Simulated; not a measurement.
# SY, r2SCAN0: a self-consistent calculation at fixed positions

Program: an electronic-structure code (development build), plane waves with its own PAW datasets. The cell is a known structure type with other elements put in, then strained and with its atoms displaced. It was generated, and needn't be a real material.

## Input

Lengths are in Å, energies in eV and positions fractional. Keys for the starting density, mixing and convergence are left out.

```yaml
crystal:
  lattice:
    - [0.063398, 2.855075, 2.954485]
    - [2.733017, 0.138981, 2.878901]
    - [2.792893, 2.839368, 0.079105]
  atoms:
    - { symbol: S, position: [0.518055, 0.429541, 0.435177] }
    - { symbol: "Y", position: [0.990484, 0.954847, 0.012688] }
kpoints:
  mp_grid: { grid: [3, 4, 3], shift: [0, 0, 0] }
magnetization:
  spin_polarized: false
scf:
  occupations: { method: fermi_dirac }
hamiltonian:
  pseudopotentials: { kind: paw }
  xc: r2scan0
basis:
  ecutwfc: 500
```

## Result

The hybrid ran on the mesh above. Its free energy and density were then corrected to a 6×6×6 mesh, by adding the change that an r2SCAN run showed between the two meshes.

- Free energy: -4768.9555 eV per cell, -2384.4778 eV per atom (its zero depends on the PAW datasets)
- Valence electrons: 17
- k-points at the start of the run: 19
- Spin: not polarised

Electrons near each atom are the smooth valence density's integral over a sphere (radii in Å: S 1.32, Y 1.40). The spheres may overlap, only waves up to 11 Å⁻¹ are summed, and the values aren't ionic charges.

| Atom | Electrons |
|---|---|
| S 1 | 5.57 |
| Y 2 | 8.95 |

Long-wave Fourier components of the smooth valence density, as its integral over the cell times exp(-iG·r), in electrons:

| h k l | d, Å | Re | Im |
|---|---|---|---|
| 1 1 1 | 3.333 | 3.35 | -0.63 |
| 1 0 0 | 3.230 | 2.66 | 0.69 |
| 0 0 1 | 3.214 | 2.89 | -1.68 |
| 0 1 0 | 3.119 | 2.65 | 0.29 |
| 1 1 0 | 2.874 | 7.06 | 2.48 |
| 1 0 1 | 2.773 | 6.90 | 0.56 |
| 0 1 1 | 2.729 | 5.99 | 2.60 |
| 2 1 1 | 2.052 | 3.59 | 1.51 |
| 1 1 2 | 1.990 | 3.03 | 1.25 |
| 1 0 -1 | 1.980 | 3.38 | -0.02 |
| 1 2 1 | 1.978 | 2.60 | 2.14 |
| 0 1 -1 | 1.943 | 3.20 | 0.96 |
| 1 -1 0 | 1.903 | 2.92 | -0.88 |
| 2 2 1 | 1.753 | 1.62 | 0.93 |

This state isn't known to be the ground state.
